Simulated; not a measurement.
# Ni2Zn2O6, PBE: a self-consistent calculation at fixed positions

Program: an electronic-structure code (development build), plane waves with its own PAW datasets. The cell is a known structure type with other elements put in, then strained and with its atoms displaced. It was generated, and needn't be a real material.

## Input

Lengths are in Å, energies in eV and positions fractional. Keys for the starting density, mixing and convergence are left out.

```yaml
crystal:
  lattice:
    - [2.45603, 4.209107, -0.000594]
    - [-2.463154, 4.21322, -0.00489]
    - [0.0063, -2.810335, 4.470423]
  atoms:
    - { symbol: Ni, position: [0.360331, 0.367136, 0.07044], spin: 2.0 }
    - { symbol: Ni, position: [0.651398, 0.655875, 0.947933], spin: 2.0 }
    - { symbol: Zn, position: [0.143558, 0.131153, 0.417004] }
    - { symbol: Zn, position: [0.872815, 0.834268, 0.563284] }
    - { symbol: O, position: [0.550499, 0.964835, 0.75431] }
    - { symbol: O, position: [0.241445, 0.549696, 0.755333] }
    - { symbol: O, position: [0.925271, 0.242723, 0.719073] }
    - { symbol: O, position: [0.431888, 0.045257, 0.249472] }
    - { symbol: O, position: [0.784489, 0.45179, 0.277903] }
    - { symbol: O, position: [0.089864, 0.762814, 0.263934] }
kpoints:
  mp_grid: { grid: [5, 5, 4], shift: [0.5, 0.5, 0.5] }
magnetization:
  spin_polarized: true
scf:
  occupations: { method: gaussian, width: 0.0396 }
hamiltonian:
  pseudopotentials: { kind: paw }
  xc: pbe
basis:
  ecutwfc: 420
```

## Result

- Free energy: -21713.0604 eV per cell, -2171.3060 eV per atom (its zero depends on the PAW datasets)
- Energy extrapolated to zero smearing: -21713.0603 eV per cell
- Valence electrons: 96
- k-points at the start of the run: 50
- Spin: collinear, with every site's spin moment under 0.01 μB

Electrons near each atom are the smooth valence density's integral over a sphere (radii in Å: Ni 1.38, Zn 1.40, O 0.95). The spheres may overlap, only waves up to 11 Å⁻¹ are summed, and the values aren't ionic charges.

| Atom | Electrons |
|---|---|
| Ni 1 | 18.11 |
| Ni 2 | 17.93 |
| Zn 3 | 13.37 |
| Zn 4 | 12.66 |
| O 5 | 5.63 |
| O 6 | 5.66 |
| O 7 | 5.62 |
| O 8 | 5.68 |
| O 9 | 5.71 |
| O 10 | 5.76 |

Long-wave Fourier components of the smooth valence density, as its integral over the cell times exp(-iG·r), in electrons:

| h k l | d, Å | Re | Im |
|---|---|---|---|
| 0 0 1 | 4.469 | 8.86 | -2.74 |
| 0 1 0 | 4.050 | -6.33 | 2.30 |
| 1 0 0 | 4.048 | -5.00 | -1.01 |
| 1 1 -1 | 4.019 | -4.11 | 2.14 |
| 0 1 -1 | 3.593 | -14.7 | 0.95 |
| 1 0 -1 | 3.585 | -15.1 | 0.00 |
| 1 1 0 | 3.564 | -13.5 | -0.16 |
| 1 0 1 | 2.631 | -36.1 | 0.24 |
| 0 1 1 | 2.629 | -31.0 | 1.05 |
| 1 1 -2 | 2.624 | -32.1 | 1.28 |
| 1 -1 0 | 2.460 | 26.1 | -1.75 |
| 1 2 -1 | 2.440 | 27.5 | -1.07 |
| 2 1 -1 | 2.437 | 30.2 | -2.43 |
| 0 1 -2 | 2.270 | -0.50 | 1.30 |

This state isn't known to be the ground state.
